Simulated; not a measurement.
# WC, LDA: a self-consistent calculation at fixed positions

Program: an electronic-structure code (development build), plane waves with its own PAW datasets. The cell matches entry 2102271 of the Crystallography Open Database, at 1.039 times its volume per atom.

## Input

Lengths are in Å, energies in eV and positions fractional. Keys for the starting density, mixing and convergence are left out.

```yaml
crystal:
  lattice:
    - [2.93453357, 0.0, 0.0]
    - [-1.46726679, 2.54137859, 0.0]
    - [0.0, 0.0, 2.86596592]
  atoms:
    - { symbol: W, position: [0.0, 0.0, 0.0] }
    - { symbol: C, position: [0.66667, 0.33333, 0.5] }
kpoints:
  mp_grid: { grid: [7, 7, 6], shift: [0.0, 0.0, 0.5] }
magnetization:
  spin_polarized: false
scf:
  occupations: { method: fermi_dirac }
  lower_state_search: "off"
hamiltonian:
  pseudopotentials: { kind: paw }
  xc: lda
basis:
  ecutwfc: 420
```

## Result

- Free energy: -10373.2726 eV per cell, -5186.6363 eV per atom (its zero depends on the PAW datasets)
- Energy extrapolated to zero smearing: -10373.2668 eV per cell
- Valence electrons: 18
- k-points at the start of the run: 24
- Spin: not polarised

Electrons near each atom are the smooth valence density's integral over a sphere (radii in Å: W 1.40, C 1.06). The spheres may overlap, only waves up to 11 Å⁻¹ are summed, and the values aren't ionic charges.

| Atom | Electrons |
|---|---|
| W 1 | 12.89 |
| C 2 | 4.01 |

Long-wave Fourier components of the smooth valence density, as its integral over the cell times exp(-iG·r), in electrons:

| h k l | d, Å | Re | Im |
|---|---|---|---|
| 0 0 1 | 2.866 | 4.69 | 0.00 |
| 0 1 0 | 2.541 | 4.93 | -1.63 |
| 1 0 0 | 2.541 | 4.93 | 1.63 |
| 1 -1 0 | 2.541 | 4.93 | -1.63 |
| 1 0 1 | 1.901 | 4.00 | -0.93 |
| 1 0 -1 | 1.901 | 4.00 | -0.93 |
| 1 -1 1 | 1.901 | 4.00 | 0.93 |
| 1 -1 -1 | 1.901 | 4.00 | 0.93 |
| 0 1 1 | 1.901 | 4.00 | 0.93 |
| 0 1 -1 | 1.901 | 4.00 | 0.93 |
| 1 1 0 | 1.467 | 2.13 | 0.00 |
| 2 -1 0 | 1.467 | 2.13 | 0.00 |
| 1 -2 0 | 1.467 | 2.13 | 0.00 |
| 0 0 2 | 1.433 | 1.93 | 0.00 |

This state isn't known to be the ground state.
